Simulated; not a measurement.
# Lu4O8W2, PBE: a self-consistent calculation at fixed positions

Program: an electronic-structure code (development build), plane waves with its own PAW datasets. The cell is a known structure type with other elements put in, at an estimated volume. It was generated, and needn't be a real material.

## Input

Lengths are in Å, energies in eV and positions fractional. Keys for the starting density, mixing and convergence are left out.

```yaml
crystal:
  lattice:
    - [5.400005, 3.296589, 0.0]
    - [5.400005, -3.296589, 0.0]
    - [0.055977, 0.0, -5.529831]
  atoms:
    - { symbol: Lu, position: [0.652, 0.946, 0.754] }
    - { symbol: Lu, position: [0.054, 0.348, 0.746] }
    - { symbol: Lu, position: [0.348, 0.054, 0.246] }
    - { symbol: Lu, position: [0.946, 0.652, 0.254] }
    - { symbol: O, position: [0.2683, 0.9843, 0.8779] }
    - { symbol: O, position: [0.0157, 0.7317, 0.6221] }
    - { symbol: O, position: [0.7317, 0.0157, 0.1221] }
    - { symbol: O, position: [0.9843, 0.2683, 0.3779] }
    - { symbol: W, position: [0.32837, 0.67163, 0.75] }
    - { symbol: W, position: [0.67163, 0.32837, 0.25] }
    - { symbol: O, position: [0.4929, 0.2925, 0.5585] }
    - { symbol: O, position: [0.7075, 0.5071, 0.9415] }
    - { symbol: O, position: [0.5071, 0.7075, 0.4415] }
    - { symbol: O, position: [0.2925, 0.4929, 0.0585] }
kpoints:
  mp_grid: { grid: [3, 3, 3], shift: [0.5, 0.5, 0.0] }
magnetization:
  spin_polarized: false
scf:
  occupations: { method: fermi_dirac }
  lower_state_search: "off"
hamiltonian:
  pseudopotentials: { kind: paw }
  xc: pbe
basis:
  ecutwfc: 420
```

## Result

- Free energy: -84246.2479 eV per cell, -6017.5891 eV per atom (its zero depends on the PAW datasets)
- Energy extrapolated to zero smearing: -84246.0260 eV per cell
- Valence electrons: 176
- k-points at the start of the run: 10
- Spin: not polarised

Electrons near each atom are the smooth valence density's integral over a sphere (radii in Å: Lu 1.40, O 0.95, W 1.40). The spheres may overlap, only waves up to 11 Å⁻¹ are summed, and the values aren't ionic charges.

| Atom | Electrons |
|---|---|
| Lu 1 | 23.09 |
| Lu 2 | 23.09 |
| Lu 3 | 23.09 |
| Lu 4 | 23.09 |
| O 5 | 5.77 |
| O 6 | 5.77 |
| O 7 | 5.77 |
| O 8 | 5.77 |
| W 9 | 12.68 |
| W 10 | 12.68 |
| O 11 | 5.64 |
| O 12 | 5.64 |
| O 13 | 5.64 |
| O 14 | 5.64 |

Long-wave Fourier components of the smooth valence density, as its integral over the cell times exp(-iG·r), in electrons:

| h k l | d, Å | Re | Im |
|---|---|---|---|
| 0 1 0 | 5.627 | 1.02 | 0.00 |
| 1 0 0 | 5.627 | 1.02 | 0.00 |
| 1 1 0 | 5.400 | -44.1 | 0.00 |
| 0 1 1 | 3.955 | 0.71 | 0.00 |
| 1 0 1 | 3.955 | -0.71 | 0.00 |
| 0 1 -1 | 3.934 | 4.47 | 0.00 |
| 1 0 -1 | 3.934 | -4.47 | 0.00 |
| 1 -1 0 | 3.297 | -26.9 | 0.00 |
| 1 2 0 | 3.160 | -43.3 | 0.00 |
| 2 1 0 | 3.160 | -43.3 | 0.00 |
| 1 -1 1 | 2.832 | -57.6 | 0.00 |
| 1 -1 -1 | 2.832 | 57.6 | 0.00 |
| 0 2 0 | 2.814 | 8.54 | 0.00 |
| 2 0 0 | 2.814 | 8.54 | 0.00 |

This state isn't known to be the ground state.
